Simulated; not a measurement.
# CoHg, a composed functional: a self-consistent calculation at fixed positions

Program: an electronic-structure code (development build), plane waves with its own PAW datasets. The cell is a known structure type with other elements put in, at an estimated volume. It was generated, and needn't be a real material.

## Input

Lengths are in Å, energies in eV and positions fractional. Keys for the starting density, mixing and convergence are left out.

```yaml
crystal:
  lattice:
    - [1.610395, 2.789284, 0.0]
    - [-1.610395, 2.789284, 0.0]
    - [0.0, -1.859523, 3.907029]
  atoms:
    - { symbol: Co, position: [0.5, 0.5, 0.5] }
    - { symbol: Hg, position: [0.0, 0.0, 0.0] }
kpoints:
  mp_grid: { grid: [4, 4, 3], shift: [0, 0, 0] }
magnetization:
  spin_polarized: false
scf:
  occupations: { method: fermi_dirac }
hamiltonian:
  pseudopotentials: { kind: paw }
  xc:
    exchange: pbe
    correlation: pbe
    exx: [{ coeff: 0.246, omega: 0.588 }, { coeff: 0.039 }]
basis:
  ecutwfc: 420
```

## Result

The hybrid ran on the mesh above. Its free energy and density were then corrected to a 7×7×5 mesh, by adding the change that a PBE run showed between the two meshes.

- Free energy: -18938.2452 eV per cell, -9469.1226 eV per atom (its zero depends on the PAW datasets)
- Valence electrons: 37
- k-points at the start of the run: 17
- Spin: not polarised

Electrons near each atom are the smooth valence density's integral over a sphere (radii in Å: Co 1.39, Hg 1.40). The spheres may overlap, only waves up to 11 Å⁻¹ are summed, and the values aren't ionic charges.

| Atom | Electrons |
|---|---|
| Co 1 | 16.39 |
| Hg 2 | 18.73 |

Long-wave Fourier components of the smooth valence density, as its integral over the cell times exp(-iG·r), in electrons:

| h k l | d, Å | Re | Im |
|---|---|---|---|
| 0 0 1 | 3.907 | 0.80 | 0.00 |
| 0 1 0 | 2.713 | -0.53 | 0.00 |
| 1 0 0 | 2.713 | -0.53 | 0.00 |
| 1 1 -1 | 2.713 | -0.53 | 0.00 |
| 0 1 -1 | 2.519 | 21.9 | 0.00 |
| 1 0 -1 | 2.519 | 21.9 | 0.00 |
| 1 1 0 | 2.519 | 21.9 | 0.00 |
| 0 1 1 | 2.020 | 17.6 | 0.00 |
| 1 0 1 | 2.020 | 17.6 | 0.00 |
| 1 1 -2 | 2.020 | 17.6 | 0.00 |
| 0 0 2 | 1.954 | 16.8 | 0.00 |
| 0 1 -2 | 1.795 | -2.25 | 0.00 |
| 1 0 -2 | 1.795 | -2.25 | 0.00 |
| 1 1 1 | 1.795 | -2.28 | 0.00 |

A later search on this cell and these settings reached a state 77 meV per atom lower, so the state above isn't the ground state.
